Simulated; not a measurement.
# Tl2Y2Sb4, a composed functional: a self-consistent calculation at fixed positions

Program: an electronic-structure code (development build), plane waves with its own PAW datasets. The cell is a known structure type with other elements put in, then strained and with its atoms displaced. It was generated, and needn't be a real material.

## Input

Lengths are in Å, energies in eV and positions fractional. Keys for the starting density, mixing and convergence are left out.

```yaml
crystal:
  lattice:
    - [4.390116, -0.049989, -0.023548]
    - [-0.049989, 4.443685, -0.003809]
    - [-0.058272, -0.009425, 11.018151]
  atoms:
    - { symbol: Tl, position: [0.73422, 0.213935, 0.00778] }
    - { symbol: Tl, position: [0.281416, 0.583343, 0.016132] }
    - { symbol: "Y", position: [0.297429, 0.249843, 0.766779] }
    - { symbol: "Y", position: [0.843317, 0.784116, 0.203647] }
    - { symbol: Sb, position: [0.220547, 0.216567, 0.251784] }
    - { symbol: Sb, position: [0.767122, 0.772747, 0.703187] }
    - { symbol: Sb, position: [0.715389, 0.308174, 0.523413] }
    - { symbol: Sb, position: [0.311164, 0.755823, 0.524204] }
kpoints:
  mp_grid: { grid: [3, 3, 1], shift: [0, 0, 0] }
magnetization:
  spin_polarized: false
scf:
  occupations: { method: fermi_dirac }
hamiltonian:
  pseudopotentials: { kind: paw }
  xc:
    exchange: hjs_pbesol
    correlation: pbesol
    exx: { coeff: 0.162, omega: 0.215 }
basis:
  ecutwfc: 420
```

## Result

The hybrid ran on the mesh above. Its free energy and density were then corrected to a 4×4×2 mesh, by adding the change that a PBEsol run showed between the two meshes.

- Free energy: -55954.4430 eV per cell, -6994.3054 eV per atom (its zero depends on the PAW datasets)
- Valence electrons: 108
- k-points at the start of the run: 5
- Spin: not polarised

Electrons near each atom are the smooth valence density's integral over a sphere (radii in Å: Tl 1.40, Y 1.40, Sb 1.40). The spheres may overlap, only waves up to 11 Å⁻¹ are summed, and the values aren't ionic charges.

| Atom | Electrons |
|---|---|
| Tl 1 | 11.48 |
| Tl 2 | 11.51 |
| Y 3 | 8.83 |
| Y 4 | 9.03 |
| Sb 5 | 13.27 |
| Sb 6 | 13.27 |
| Sb 7 | 13.14 |
| Sb 8 | 13.16 |

Long-wave Fourier components of the smooth valence density, as its integral over the cell times exp(-iG·r), in electrons:

| h k l | d, Å | Re | Im |
|---|---|---|---|
| 0 0 1 | 11.018 | -3.97 | 2.14 |
| 0 0 2 | 5.509 | 6.44 | -20.0 |
| 0 1 0 | 4.443 | -4.11 | -3.78 |
| 1 0 0 | 4.389 | -4.20 | -0.12 |
| 0 1 -1 | 4.123 | 5.60 | -4.61 |
| 0 1 1 | 4.118 | -10.2 | -8.85 |
| 1 0 -1 | 4.093 | 14.0 | 5.11 |
| 1 0 1 | 4.063 | -5.38 | -9.85 |
| 0 0 3 | 3.673 | -0.91 | 7.04 |
| 0 1 -2 | 3.462 | -22.9 | -1.24 |
| 0 1 2 | 3.455 | -1.82 | -0.12 |
| 1 0 -2 | 3.451 | -20.5 | 4.41 |
| 1 0 2 | 3.415 | -2.73 | 3.01 |
| 1 -1 0 | 3.158 | 2.97 | 2.35 |

This state isn't known to be the ground state.
